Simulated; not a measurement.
# Se8K2Cu4Ta2, r2SCAN: a self-consistent calculation at fixed positions

Program: an electronic-structure code (development build), plane waves with its own PAW datasets. The cell is a known structure type with other elements put in, at an estimated volume. It was generated, and needn't be a real material.

## Input

Lengths are in Å, energies in eV and positions fractional. Keys for the starting density, mixing and convergence are left out.

```yaml
crystal:
  lattice:
    - [5.634338, 0.0, 0.0]
    - [2.817169, -9.476054, 0.0]
    - [0.0, 0.0, -7.627203]
  atoms:
    - { symbol: Se, position: [0.50617, 0.58206, 0.75] }
    - { symbol: Se, position: [0.08823, 0.41794, 0.25] }
    - { symbol: K, position: [0.11458, 0.36584, 0.75] }
    - { symbol: K, position: [0.48042, 0.63416, 0.25] }
    - { symbol: Cu, position: [0.5649, 0.0, 0.0] }
    - { symbol: Cu, position: [0.5649, 0.0, 0.5] }
    - { symbol: Cu, position: [0.14978, 0.78764, 0.75] }
    - { symbol: Cu, position: [0.93742, 0.21236, 0.25] }
    - { symbol: Ta, position: [0.653, 0.78288, 0.75] }
    - { symbol: Ta, position: [0.43588, 0.21712, 0.25] }
    - { symbol: Se, position: [0.89768, 0.78426, 0.00446] }
    - { symbol: Se, position: [0.89768, 0.78426, 0.49554] }
    - { symbol: Se, position: [0.68194, 0.21574, 0.99554] }
    - { symbol: Se, position: [0.68194, 0.21574, 0.50446] }
    - { symbol: Se, position: [0.30342, 0.99216, 0.75] }
    - { symbol: Se, position: [0.29558, 0.00784, 0.25] }
kpoints:
  mp_grid: { grid: [4, 2, 3], shift: [0.5, 0.0, 0.0] }
magnetization:
  spin_polarized: false
scf:
  occupations: { method: fermi_dirac }
  lower_state_search: "off"
hamiltonian:
  pseudopotentials: { kind: paw }
  xc: r2scan
basis:
  ecutwfc: 500
```

## Result

- Free energy: -93337.2114 eV per cell, -5833.5757 eV per atom (its zero depends on the PAW datasets)
- Energy extrapolated to zero smearing: -93337.2114 eV per cell
- Valence electrons: 248
- k-points at the start of the run: 8
- Spin: not polarised

Electrons near each atom are the smooth valence density's integral over a sphere (radii in Å: Se 1.40, K 1.40, Cu 1.40, Ta 1.40). The spheres may overlap, only waves up to 11 Å⁻¹ are summed, and the values aren't ionic charges.

| Atom | Electrons |
|---|---|
| Se 1 | 15.21 |
| Se 2 | 15.21 |
| K 3 | 7.81 |
| K 4 | 7.81 |
| Cu 5 | 18.78 |
| Cu 6 | 18.78 |
| Cu 7 | 18.77 |
| Cu 8 | 18.77 |
| Ta 9 | 11.49 |
| Ta 10 | 11.49 |
| Se 11 | 15.24 |
| Se 12 | 15.24 |
| Se 13 | 15.24 |
| Se 14 | 15.24 |
| Se 15 | 15.27 |
| Se 16 | 15.27 |

Long-wave Fourier components of the smooth valence density, as the integral over the cell of the density times exp(-iG·r), in electrons:

| h k l | d, Å | Re | Im |
|---|---|---|---|
| 0 1 0 | 9.476 | 56.4 | 0.00 |
| 0 1 1 | 5.942 | -58.0 | 0.00 |
| 0 1 -1 | 5.942 | 58.0 | 0.00 |
| 1 0 0 | 5.401 | -22.3 | 14.0 |
| 1 1 0 | 5.401 | -22.3 | 14.0 |
| 0 2 0 | 4.738 | -23.6 | 0.00 |
| 1 0 1 | 4.408 | 4.27 | -17.1 |
| 1 0 -1 | 4.408 | -4.27 | 17.1 |
| 1 1 1 | 4.408 | -4.27 | 17.1 |
| 1 1 -1 | 4.408 | 4.27 | -17.1 |
| 1 2 0 | 4.205 | -40.1 | -3.64 |
| 1 -1 0 | 4.205 | -40.1 | -3.64 |
| 0 2 1 | 4.025 | -14.0 | 0.00 |
| 0 2 -1 | 4.025 | 14.0 | 0.00 |

This state isn't known to be the ground state.
